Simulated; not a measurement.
# Te8Ba2V4, PBE: a self-consistent calculation at fixed positions

Program: an electronic-structure code (development build), plane waves with its own PAW datasets. The cell is a known structure type with other elements put in, then strained and with its atoms displaced. It was generated, and needn't be a real material.

## Input

Lengths are in Å, energies in eV and positions fractional. Keys for the starting density, mixing and convergence are left out.

```yaml
crystal:
  lattice:
    - [3.107818, 5.556218, -0.04039]
    - [3.211011, -5.616068, 0.101094]
    - [-0.104781, 0.141643, -11.196357]
  atoms:
    - { symbol: Te, position: [0.651451, 0.780275, 0.999032] }
    - { symbol: Te, position: [0.340405, 0.205872, 0.994366] }
    - { symbol: Te, position: [0.802765, 0.665973, 0.497956] }
    - { symbol: Te, position: [0.192794, 0.339996, 0.500221] }
    - { symbol: Ba, position: [0.481701, 0.492997, 0.75353] }
    - { symbol: Ba, position: [0.481428, 0.493609, 0.247664] }
    - { symbol: Te, position: [0.522218, 0.014122, 0.674633] }
    - { symbol: Te, position: [0.974712, 0.483807, 0.824616] }
    - { symbol: Te, position: [0.492981, 0.005614, 0.324563] }
    - { symbol: Te, position: [0.019843, 0.491202, 0.184533] }
    - { symbol: V, position: [0.209408, 0.747859, 0.991136] }
    - { symbol: V, position: [0.777655, 0.234509, 0.99261] }
    - { symbol: V, position: [0.763092, 0.244163, 0.50832] }
    - { symbol: V, position: [0.256046, 0.768629, 0.506636] }
kpoints:
  mp_grid: { grid: [4, 3, 2], shift: [0.5, 0.5, 0.5] }
magnetization:
  spin_polarized: false
scf:
  occupations: { method: fermi_dirac, width: 0.0103 }
  lower_state_search: "off"
hamiltonian:
  pseudopotentials: { kind: paw }
  xc: pbe
basis:
  ecutwfc: 420
```

## Result

- Free energy: -79392.1677 eV per cell, -5670.8691 eV per atom (its zero depends on the PAW datasets)
- Energy extrapolated to zero smearing: -79392.1643 eV per cell
- Valence electrons: 200
- k-points at the start of the run: 12
- Spin: not polarised

Electrons near each atom are the smooth valence density's integral over a sphere (radii in Å: Te 1.40, Ba 1.40, V 1.40). The spheres may overlap, only waves up to 11 Å⁻¹ are summed, and the values aren't ionic charges.

| Atom | Electrons |
|---|---|
| Te 1 | 14.26 |
| Te 2 | 14.27 |
| Te 3 | 14.25 |
| Te 4 | 14.33 |
| Ba 5 | 7.49 |
| Ba 6 | 7.49 |
| Te 7 | 14.39 |
| Te 8 | 14.42 |
| Te 9 | 14.27 |
| Te 10 | 14.26 |
| V 11 | 12.18 |
| V 12 | 12.21 |
| V 13 | 12.37 |
| V 14 | 12.27 |

Long-wave Fourier components of the smooth valence density, as its integral over the cell times exp(-iG·r), in electrons:

| h k l | d, Å | Re | Im |
|---|---|---|---|
| 0 0 1 | 11.192 | -0.54 | 2.48 |
| 0 0 2 | 5.596 | 51.5 | 2.61 |
| 1 -1 0 | 5.584 | -48.5 | 3.28 |
| 0 1 0 | 5.542 | -19.0 | -3.84 |
| 1 0 0 | 5.456 | -14.5 | 0.03 |
| 1 -1 1 | 5.048 | 4.39 | -1.82 |
| 0 1 -1 | 5.024 | -5.96 | -0.66 |
| 1 -1 -1 | 4.947 | 1.46 | 1.47 |
| 1 0 -1 | 4.912 | 8.13 | -0.26 |
| 0 1 1 | 4.911 | -2.58 | 0.58 |
| 1 0 1 | 4.897 | -1.68 | -0.89 |
| 1 -1 2 | 4.003 | 13.6 | -0.78 |
| 0 1 -2 | 3.996 | 7.16 | 3.73 |
| 1 0 -2 | 3.914 | 8.75 | -0.25 |

This state isn't known to be the ground state.
